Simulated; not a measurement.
# Pr2Co2AlC, PBE: a self-consistent calculation at fixed positions

Program: an electronic-structure code (development build), plane waves with its own PAW datasets. The cell is strained, with displaced atoms. It was generated, and needn't be a real material.

## Input

Lengths are in Å, energies in eV and positions fractional. Keys for the starting density, mixing and convergence are left out.

```yaml
crystal:
  lattice:
    - [-2.050667, 3.11712, 4.462559]
    - [4.117386, -0.007402, 0.012612]
    - [2.039704, 3.056345, -4.425654]
  atoms:
    - { symbol: Pr, position: [0.190684, 0.680801, 0.812961] }
    - { symbol: Pr, position: [0.810748, 0.279142, 0.181109] }
    - { symbol: Co, position: [0.30091, 0.985084, 0.306624] }
    - { symbol: Co, position: [0.704258, 0.012232, 0.695599] }
    - { symbol: Al, position: [0.516275, 0.51027, 0.503837] }
    - { symbol: C, position: [0.991316, 0.020244, 0.012839] }
kpoints:
  mp_grid: { grid: [4, 5, 4], shift: [0.5, 0.0, 0.5] }
magnetization:
  spin_polarized: true
scf:
  occupations: { method: methfessel_paxton, width: 0.1157 }
hamiltonian:
  pseudopotentials: { kind: paw }
  xc: pbe
basis:
  ecutwfc: 420
```

## Result

- Free energy: -24911.3977 eV per cell, -4151.8996 eV per atom (its zero depends on the PAW datasets)
- Energy extrapolated to zero smearing: -24911.3961 eV per cell
- Valence electrons: 67
- k-points at the start of the run: 40
- Spin: collinear
- Total spin moment of the cell: about 4.7 μB

Electrons near each atom are the smooth valence density's integral over a sphere (radii in Å: Pr 1.40, Co 1.39, Al 1.40, C 1.06). The spheres may overlap, only waves up to 11 Å⁻¹ are summed, and the values aren't ionic charges. The spin moments are the program's own, from other spheres that don't overlap.

| Atom | Electrons | Spin moment, μB |
|---|---|---|
| Pr 1 | 10.45 | 2.04 |
| Pr 2 | 10.51 | 1.93 |
| Co 3 | 17.05 | 0.02 |
| Co 4 | 17.10 | 0.11 |
| Al 5 | 2.33 | -0.01 |
| C 6 | 3.83 | 0.02 |

Long-wave Fourier components of the smooth valence density, as its integral over the cell times exp(-iG·r), in electrons:

| h k l | d, Å | Re | Im |
|---|---|---|---|
| 1 0 0 | 5.101 | -0.58 | 0.50 |
| 0 0 1 | 5.044 | -1.30 | -0.03 |
| 1 0 -1 | 4.450 | 22.2 | 0.33 |
| 0 1 0 | 3.746 | 25.2 | -0.64 |
| 1 -1 -1 | 3.728 | 22.8 | 1.29 |
| 1 -1 0 | 3.431 | -20.0 | 2.49 |
| 0 1 1 | 3.420 | -16.7 | -2.58 |
| 1 0 1 | 3.087 | -5.56 | 0.48 |
| 1 1 0 | 2.727 | 4.75 | 0.74 |
| 2 -1 -1 | 2.719 | 0.51 | -0.04 |
| 0 1 -1 | 2.715 | -0.40 | 0.50 |
| 1 -1 -2 | 2.696 | 0.93 | -0.17 |
| 2 0 -1 | 2.687 | -13.1 | 0.84 |
| 1 0 -2 | 2.662 | -16.0 | 0.85 |

This state isn't known to be the ground state. An open f shell has many self-consistent states, and a run often ends in a higher one.
